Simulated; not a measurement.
# Bi4Nd2Au2, PBE: a self-consistent calculation at fixed positions

Program: an electronic-structure code (development build), plane waves with its own PAW datasets. The cell matches entry 1561800 of the Crystallography Open Database, at 1.036 times its volume per atom.

## Input

Lengths are in Å, energies in eV and positions fractional. Keys for the starting density, mixing and convergence are left out.

```yaml
crystal:
  lattice:
    - [4.656915, 0.0, 0.0]
    - [0.0, 4.656915, 0.0]
    - [0.0, 0.0, 9.976646]
  atoms:
    - { symbol: Bi, position: [0.25, 0.25, 0.8174] }
    - { symbol: Bi, position: [0.75, 0.75, 0.1826] }
    - { symbol: Nd, position: [0.75, 0.75, 0.7617] }
    - { symbol: Nd, position: [0.25, 0.25, 0.2383] }
    - { symbol: Bi, position: [0.75, 0.25, 0.5] }
    - { symbol: Bi, position: [0.25, 0.75, 0.5] }
    - { symbol: Au, position: [0.75, 0.25, 0.0] }
    - { symbol: Au, position: [0.25, 0.75, 0.0] }
kpoints:
  mp_grid: { grid: [4, 4, 2], shift: [0.0, 0.0, 0.5] }
magnetization:
  spin_polarized: false
scf:
  occupations: { method: fermi_dirac }
  lower_state_search: "off"
hamiltonian:
  pseudopotentials: { kind: paw }
  xc: pbe
basis:
  ecutwfc: 420
```

## Result

- Free energy: -90548.3972 eV per cell, -11318.5496 eV per atom (its zero depends on the PAW datasets)
- Energy extrapolated to zero smearing: -90547.7858 eV per cell
- Valence electrons: 126
- k-points at the start of the run: 6
- Spin: not polarised

Electrons near each atom are the smooth valence density's integral over a sphere (radii in Å: Bi 1.40, Nd 1.40, Au 1.40). The spheres may overlap, only waves up to 11 Å⁻¹ are summed, and the values aren't ionic charges.

| Atom | Electrons |
|---|---|
| Bi 1 | 12.91 |
| Bi 2 | 12.91 |
| Nd 3 | 11.50 |
| Nd 4 | 11.50 |
| Bi 5 | 12.85 |
| Bi 6 | 12.85 |
| Au 7 | 17.85 |
| Au 8 | 17.85 |

Long-wave Fourier components of the smooth valence density, as its integral over the cell times exp(-iG·r), in electrons:

| h k l | d, Å | Re | Im |
|---|---|---|---|
| 0 0 1 | 9.977 | 21.6 | 0.00 |
| 0 0 2 | 4.988 | 19.2 | 0.00 |
| 0 1 1 | 4.220 | 1.01 | 0.00 |
| 0 1 -1 | 4.220 | -1.01 | 0.00 |
| 1 0 1 | 4.220 | 1.01 | 0.00 |
| 1 0 -1 | 4.220 | -1.01 | 0.00 |
| 0 1 2 | 3.404 | 11.2 | 0.00 |
| 0 1 -2 | 3.404 | -11.2 | 0.00 |
| 1 0 2 | 3.404 | 11.2 | 0.00 |
| 1 0 -2 | 3.404 | -11.2 | 0.00 |
| 0 0 3 | 3.325 | -12.0 | 0.00 |
| 1 1 0 | 3.293 | 10.9 | 0.00 |
| 1 -1 0 | 3.293 | -10.9 | 0.00 |
| 1 1 1 | 3.127 | 0.05 | 0.00 |

This state isn't known to be the ground state.
